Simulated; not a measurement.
# Ga2Bi2, PBE: a self-consistent calculation at fixed positions

Program: an electronic-structure code (development build), plane waves with its own PAW datasets. The cell is a known structure type with other elements put in, then strained and with its atoms displaced. It was generated, and needn't be a real material.

## Input

Lengths are in Å, energies in eV and positions fractional. Keys for the starting density, mixing and convergence are left out.

```yaml
crystal:
  lattice:
    - [1.850447, 3.429049, -0.05824]
    - [-1.806262, 3.403539, -0.122832]
    - [0.104932, -0.169831, 6.361519]
  atoms:
    - { symbol: Ga, position: [0.339773, 0.368294, 0.991864] }
    - { symbol: Ga, position: [0.712183, 0.636751, 0.507221] }
    - { symbol: Bi, position: [0.303198, 0.326587, 0.362605] }
    - { symbol: Bi, position: [0.67527, 0.669519, 0.889677] }
kpoints:
  mp_grid: { grid: [6, 6, 3], shift: [0.0, 0.5, 0.5] }
magnetization:
  spin_polarized: false
scf:
  occupations: { method: fermi_dirac }
  lower_state_search: "off"
hamiltonian:
  pseudopotentials: { kind: paw }
  xc: pbe
basis:
  ecutwfc: 420
```

## Result

- Free energy: -32351.3089 eV per cell, -8087.8272 eV per atom (its zero depends on the PAW datasets)
- Energy extrapolated to zero smearing: -32351.3000 eV per cell
- Valence electrons: 56
- k-points at the start of the run: 54
- Spin: not polarised

Electrons near each atom are the smooth valence density's integral over a sphere (radii in Å: Ga 1.40, Bi 1.40). The spheres may overlap, only waves up to 11 Å⁻¹ are summed, and the values aren't ionic charges.

| Atom | Electrons |
|---|---|
| Ga 1 | 13.23 |
| Ga 2 | 13.07 |
| Bi 3 | 13.61 |
| Bi 4 | 13.59 |

Long-wave Fourier components of the smooth valence density, as its integral over the cell times exp(-iG·r), in electrons:

| h k l | d, Å | Re | Im |
|---|---|---|---|
| 0 0 1 | 6.352 | 1.48 | -0.42 |
| 1 1 0 | 3.412 | -19.5 | 0.60 |
| 1 0 0 | 3.242 | -14.1 | 0.74 |
| 0 1 0 | 3.202 | -20.6 | 0.09 |
| 0 0 2 | 3.176 | 19.0 | 16.7 |
| 1 1 -1 | 3.075 | -5.66 | 6.43 |
| 1 1 1 | 2.941 | 11.3 | 8.30 |
| 0 1 -1 | 2.925 | 8.72 | -3.54 |
| 1 0 1 | 2.894 | -13.5 | -6.96 |
| 1 0 -1 | 2.881 | 6.08 | -5.69 |
| 0 1 1 | 2.798 | -9.73 | -4.20 |
| 1 1 -2 | 2.389 | -5.84 | 6.72 |
| 0 1 -2 | 2.320 | -11.5 | 7.18 |
| 1 0 2 | 2.275 | -4.38 | -1.78 |

This state isn't known to be the ground state.
